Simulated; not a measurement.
# Rh, PBE: a self-consistent calculation at fixed positions

Program: an electronic-structure code (development build), plane waves with its own PAW datasets. The cell is a known structure type with other elements put in, then strained and with its atoms displaced. It was generated, and needn't be a real material.

## Input

Lengths are in Å, energies in eV and positions fractional. Keys for the starting density, mixing and convergence are left out.

```yaml
crystal:
  lattice:
    - [-0.003804, 1.901713, 1.903358]
    - [1.760118, 0.032229, 1.867325]
    - [1.808911, 1.914473, -0.016564]
  atoms:
    - { symbol: Rh, position: [0.988699, 0.060452, 0.940907] }
kpoints:
  mp_grid: { grid: [8, 8, 8], shift: [0.5, 0.0, 0.5] }
magnetization:
  spin_polarized: false
scf:
  occupations: { method: fermi_dirac, width: 0.0285 }
  lower_state_search: "off"
hamiltonian:
  pseudopotentials: { kind: paw }
  xc: pbe
basis:
  ecutwfc: 420
```

## Result

- Free energy: -6402.7513 eV per cell, -6402.7513 eV per atom (its zero depends on the PAW datasets)
- Energy extrapolated to zero smearing: -6402.7499 eV per cell
- Valence electrons: 17
- k-points at the start of the run: 256
- Spin: not polarised

Electrons near each atom are the smooth valence density's integral over a sphere (radii in Å: Rh 1.40). The spheres may overlap, only waves up to 11 Å⁻¹ are summed, and the values aren't ionic charges.

| Atom | Electrons |
|---|---|
| Rh 1 | 16.68 |

Long-wave Fourier components of the smooth valence density, as its integral over the cell times exp(-iG·r), in electrons:

| h k l | d, Å | Re | Im |
|---|---|---|---|
| 0 0 1 | 2.174 | 6.97 | 2.72 |
| 1 0 0 | 2.152 | 7.36 | 0.52 |
| 1 1 1 | 2.146 | 7.34 | 0.46 |
| 0 1 0 | 2.097 | 6.61 | -2.64 |
| 1 1 0 | 1.893 | 5.80 | -1.85 |
| 1 0 1 | 1.891 | 5.48 | 2.60 |
| 0 1 1 | 1.786 | 5.49 | -0.05 |
| 2 1 1 | 1.345 | 2.79 | 0.37 |
| 0 1 -1 | 1.331 | 1.99 | -1.86 |
| 1 0 -1 | 1.318 | 2.50 | -0.78 |
| 1 1 2 | 1.315 | 2.37 | 1.10 |
| 1 -1 0 | 1.283 | 2.17 | 1.05 |
| 1 2 1 | 1.281 | 2.26 | -0.74 |
| 2 1 0 | 1.145 | 1.52 | -0.37 |

This state isn't known to be the ground state.
